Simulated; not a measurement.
# LiRhF6, PBE with spin-orbit coupling: a self-consistent calculation at fixed positions

Program: an electronic-structure code (development build), plane waves with its own PAW datasets. The cell matches entry 1531406 of the Crystallography Open Database, at 0.990 times its volume per atom.

## Input

Lengths are in Å, energies in eV and positions fractional. Keys for the starting density, mixing and convergence are left out.

```yaml
crystal:
  lattice:
    - [2.501487, 4.3327, 0.0]
    - [-2.501487, 4.3327, 0.0]
    - [0.0, -2.888466, 4.50411]
  atoms:
    - { symbol: Li, position: [0.5, 0.5, 0.5] }
    - { symbol: Rh, position: [0.0, 0.0, 0.0], spin: 1, spin_axis: [0.0, -0.53983, 0.84178] }
    - { symbol: F, position: [0.2352, 0.8902, 0.7615] }
    - { symbol: F, position: [0.6361, 0.2352, 0.7615] }
    - { symbol: F, position: [0.8902, 0.6361, 0.7615] }
    - { symbol: F, position: [0.7648, 0.1098, 0.2385] }
    - { symbol: F, position: [0.3639, 0.7648, 0.2385] }
    - { symbol: F, position: [0.1098, 0.3639, 0.2385] }
kpoints:
  mp_grid: { grid: [4, 4, 4], shift: [0.0, 0.0, 0.0] }
magnetization:
  noncollinear: true
  spin_orbit: true
scf:
  occupations: { method: fermi_dirac }
hamiltonian:
  pseudopotentials: { kind: paw_fr }
  xc: pbe
basis:
  ecutwfc: 420
```

## Result

- Free energy: -11457.6483 eV per cell, -1432.2060 eV per atom (its zero depends on the PAW datasets)
- Energy extrapolated to zero smearing: -11457.5719 eV per cell
- Valence electrons: 62
- k-points at the start of the run: 36
- Spin: spinor wavefunctions
- Total spin moment of the cell: about (0.0, -0.1, 1.9) μB

Electrons near each atom are the smooth valence density's integral over a sphere (radii in Å: Li 1.40, Rh 1.40, F 0.96). The spheres may overlap, only waves up to 11 Å⁻¹ are summed, and the values aren't ionic charges. The spin moments are the program's own, under a smooth weight round each atom that overlaps its neighbours', so an atom can show some of a neighbour's spin and they needn't add up to the total.

| Atom | Electrons | Spin moment (x, y, z), μB |
|---|---|---|
| Li 1 | 3.30 | 0.00, 0.00, 0.02 |
| Rh 2 | 17.61 | 0.01, -0.03, 1.06 |
| F 3 | 6.70 | 0.00, -0.01, 0.21 |
| F 4 | 6.70 | 0.00, 0.00, 0.21 |
| F 5 | 6.70 | 0.00, -0.01, 0.21 |
| F 6 | 6.70 | 0.00, -0.01, 0.21 |
| F 7 | 6.70 | 0.00, 0.00, 0.21 |
| F 8 | 6.70 | 0.00, -0.01, 0.21 |

Long-wave Fourier components of the smooth valence density, as its integral over the cell times exp(-iG·r), in electrons:

| h k l | d, Å | Re | Im |
|---|---|---|---|
| 0 0 1 | 4.504 | 13.7 | 0.00 |
| 0 1 0 | 4.126 | 13.0 | 0.00 |
| 1 0 0 | 4.126 | 13.0 | 0.00 |
| 1 1 -1 | 4.126 | 13.0 | 0.00 |
| 0 1 -1 | 3.647 | 18.6 | 0.00 |
| 1 0 -1 | 3.647 | 18.6 | 0.00 |
| 1 1 0 | 3.647 | 18.6 | 0.00 |
| 0 1 1 | 2.664 | 7.17 | 0.00 |
| 1 0 1 | 2.664 | 7.17 | 0.00 |
| 1 1 -2 | 2.664 | 7.17 | 0.00 |
| 1 -1 0 | 2.502 | -3.10 | 0.00 |
| 1 2 -1 | 2.502 | -3.10 | 0.00 |
| 2 1 -1 | 2.502 | -3.10 | 0.00 |
| 0 1 -2 | 2.293 | 5.00 | 0.00 |

This state isn't known to be the ground state.
